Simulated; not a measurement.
# Se4Li2V2, a composed functional: a self-consistent calculation at fixed positions

Program: an electronic-structure code (development build), plane waves with its own PAW datasets. The cell is a known structure type with other elements put in, at an estimated volume. It was generated, and needn't be a real material.

## Input

Lengths are in Å, energies in eV and positions fractional. Keys for the starting density, mixing and convergence are left out.

```yaml
crystal:
  lattice:
    - [1.747519, 3.026797, 0.0]
    - [-1.74752, 3.026797, 6.346449]
    - [3.495039, 0.0, 6.346449]
  atoms:
    - { symbol: Se, position: [0.3825, 0.2842, 0.9508] }
    - { symbol: Se, position: [0.8825, 0.7842, 0.4508] }
    - { symbol: Se, position: [0.1175, 0.2158, 0.5492] }
    - { symbol: Se, position: [0.6175, 0.7158, 0.0492] }
    - { symbol: Li, position: [0.25, 0.75, 0.75] }
    - { symbol: Li, position: [0.75, 0.25, 0.25] }
    - { symbol: V, position: [0.0, 0.0, 0.0], spin: 2.0 }
    - { symbol: V, position: [0.5, 0.5, 0.5], spin: -2.0 }
kpoints:
  mp_grid: { grid: [5, 4, 4], shift: [0.5, 0.0, 0.0] }
magnetization:
  spin_polarized: true
scf:
  occupations: { method: fermi_dirac }
hamiltonian:
  pseudopotentials: { kind: paw }
  xc: { exchange: r2scan, correlation: pbesol }
basis:
  ecutwfc: 500
```

## Result

- Free energy: -28198.3859 eV per cell, -3524.7982 eV per atom (its zero depends on the PAW datasets)
- Energy extrapolated to zero smearing: -28198.3480 eV per cell
- Valence electrons: 96
- k-points at the start of the run: 42
- Spin: collinear
- Total spin moment of the cell: about 0.0 μB

Electrons near each atom are the smooth valence density's integral over a sphere (radii in Å: Se 1.40, Li 1.40, V 1.40). The spheres may overlap, only waves up to 11 Å⁻¹ are summed, and the values aren't ionic charges. The spin moments are the program's own, from other spheres that don't overlap.

| Atom | Electrons | Spin moment, μB |
|---|---|---|
| Se 1 | 15.32 | -0.02 |
| Se 2 | 15.32 | 0.02 |
| Se 3 | 15.32 | 0.02 |
| Se 4 | 15.32 | -0.02 |
| Li 5 | 2.82 | 0.00 |
| Li 6 | 2.82 | 0.00 |
| V 7 | 12.25 | 1.71 |
| V 8 | 12.25 | -1.71 |

Long-wave Fourier components of the smooth valence density, as its integral over the cell times exp(-iG·r), in electrons:

| h k l | d, Å | Re | Im |
|---|---|---|---|
| 0 1 1 | 6.346 | 23.4 | 0.00 |
| 0 2 2 | 3.173 | -23.6 | 0.00 |
| 1 0 1 | 3.027 | -1.54 | 0.00 |
| 1 1 0 | 3.027 | -1.55 | 0.00 |
| 0 1 -1 | 3.027 | -1.56 | 0.00 |
| 1 1 2 | 2.732 | -25.3 | 0.00 |
| 1 2 1 | 2.732 | 45.5 | 0.00 |
| 1 -1 0 | 2.732 | 45.5 | 0.00 |
| 1 0 -1 | 2.732 | -25.3 | 0.00 |
| 0 2 0 | 2.732 | -25.3 | 0.00 |
| 0 0 2 | 2.732 | 45.4 | 0.00 |
| 1 3 2 | 2.190 | 38.0 | 0.00 |
| 1 2 3 | 2.190 | 26.8 | 0.00 |
| 1 -2 -1 | 2.190 | 38.0 | 0.00 |

This state isn't known to be the ground state.
